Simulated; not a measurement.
# VBa7F16, PBE +U: a self-consistent calculation at fixed positions

Program: an electronic-structure code (development build), plane waves with its own PAW datasets. The cell is a crystal's, with a point defect. It was generated, and needn't be a real material.

## Input

Lengths are in Å, energies in eV and positions fractional. Keys for the starting density, mixing and convergence are left out.

```yaml
crystal:
  lattice:
    - [0.0, 6.17444595, 6.17444595]
    - [6.17444595, 0.0, 6.17444595]
    - [6.17444595, 6.17444595, 0.0]
  atoms:
    - { symbol: V, position: [0.0, 0.0, 0.0], spin: 3.0 }
    - { symbol: Ba, position: [0.0, 0.0, 0.5] }
    - { symbol: Ba, position: [0.0, 0.5, 0.0] }
    - { symbol: Ba, position: [0.0, 0.5, 0.5] }
    - { symbol: Ba, position: [0.5, 0.0, 0.0] }
    - { symbol: Ba, position: [0.5, 0.0, 0.5] }
    - { symbol: Ba, position: [0.5, 0.5, 0.0] }
    - { symbol: Ba, position: [0.5, 0.5, 0.5] }
    - { symbol: F, position: [0.127257491, 0.127257491, 0.127257491] }
    - { symbol: F, position: [0.127257491, 0.127257491, 0.618227526] }
    - { symbol: F, position: [0.127257491, 0.618227526, 0.127257491] }
    - { symbol: F, position: [0.125, 0.625, 0.625] }
    - { symbol: F, position: [0.618227526, 0.127257491, 0.127257491] }
    - { symbol: F, position: [0.625, 0.125, 0.625] }
    - { symbol: F, position: [0.625, 0.625, 0.125] }
    - { symbol: F, position: [0.625, 0.625, 0.625] }
    - { symbol: F, position: [0.375, 0.375, 0.375] }
    - { symbol: F, position: [0.375, 0.375, 0.875] }
    - { symbol: F, position: [0.375, 0.875, 0.375] }
    - { symbol: F, position: [0.381772474, 0.872742509, 0.872742509] }
    - { symbol: F, position: [0.875, 0.375, 0.375] }
    - { symbol: F, position: [0.872742509, 0.381772474, 0.872742509] }
    - { symbol: F, position: [0.872742509, 0.872742509, 0.381772474] }
    - { symbol: F, position: [0.872742509, 0.872742509, 0.872742509] }
kpoints:
  mp_grid: { grid: [3, 3, 3], shift: [0.0, 0.0, 0.0] }
magnetization:
  spin_polarized: true
scf:
  occupations: { method: fermi_dirac }
hamiltonian:
  pseudopotentials: { kind: paw }
  xc: pbe
  hubbard:
    projectors: all-electron-ortho-atomic
    sites: [{ species: V, l: d, u_eff: 4.95 }]
basis:
  ecutwfc: 420
```

## Result

- Free energy: -57533.9393 eV per cell, -2397.2475 eV per atom (its zero depends on the PAW datasets)
- Energy extrapolated to zero smearing: -57533.9393 eV per cell
- Valence electrons: 195
- k-points at the start of the run: 14 (the crystal's symmetry wasn't imposed)
- Spin: collinear
- Total spin moment of the cell: about 3.0 μB

Electrons near each atom are the smooth valence density's integral over a sphere (radii in Å: V 1.40, Ba 1.40, F 0.96). The spheres may overlap, only waves up to 11 Å⁻¹ are summed, and the values aren't ionic charges. The spin moments are the program's own, from other spheres that don't overlap.

| Atom | Electrons | Spin moment, μB |
|---|---|---|
| V 1 | 11.11 | 2.71 |
| Ba 2 | 7.38 | 0.00 |
| Ba 3 | 7.37 | 0.00 |
| Ba 4 | 7.37 | 0.00 |
| Ba 5 | 7.38 | 0.00 |
| Ba 6 | 7.38 | 0.00 |
| Ba 7 | 7.37 | 0.00 |
| Ba 8 | 7.37 | 0.00 |
| F 9 | 6.69 | 0.00 |
| F 10 | 6.69 | 0.00 |
| F 11 | 6.69 | 0.01 |
| F 12 | 6.71 | 0.00 |
| F 13 | 6.69 | 0.00 |
| F 14 | 6.71 | 0.00 |
| F 15 | 6.71 | 0.00 |
| F 16 | 6.71 | 0.00 |
| F 17 | 6.71 | 0.00 |
| F 18 | 6.71 | 0.00 |
| F 19 | 6.71 | 0.00 |
| F 20 | 6.69 | 0.00 |
| F 21 | 6.71 | 0.00 |
| F 22 | 6.69 | 0.01 |
| F 23 | 6.69 | 0.00 |
| F 24 | 6.69 | 0.00 |

Eigenvalues of the Hubbard occupation matrices (spin up; spin down):

- V 1 3d: 0.04 0.04 1.00 1.00 1.00; 0.01 0.01 0.03 0.03 0.03

Long-wave Fourier components of the smooth valence density, as its integral over the cell times exp(-iG·r), in electrons:

| h k l | d, Å | Re | Im |
|---|---|---|---|
| 0 0 1 | 7.130 | 2.71 | 0.00 |
| 0 1 0 | 7.130 | 2.69 | 0.00 |
| 1 0 0 | 7.130 | 2.71 | 0.00 |
| 1 1 1 | 7.130 | 2.71 | 0.00 |
| 0 1 1 | 6.174 | 2.16 | 0.00 |
| 1 0 1 | 6.174 | 2.16 | 0.00 |
| 1 1 0 | 6.174 | 2.16 | 0.00 |
| 0 1 -1 | 4.366 | 4.16 | 0.00 |
| 1 0 -1 | 4.366 | 4.19 | 0.00 |
| 1 1 2 | 4.366 | 4.19 | 0.00 |
| 1 2 1 | 4.366 | 4.16 | 0.00 |
| 1 -1 0 | 4.366 | 4.16 | 0.00 |
| 2 1 1 | 4.366 | 4.19 | 0.00 |
| 1 1 -1 | 3.723 | 4.22 | 0.00 |

This state isn't known to be the ground state.
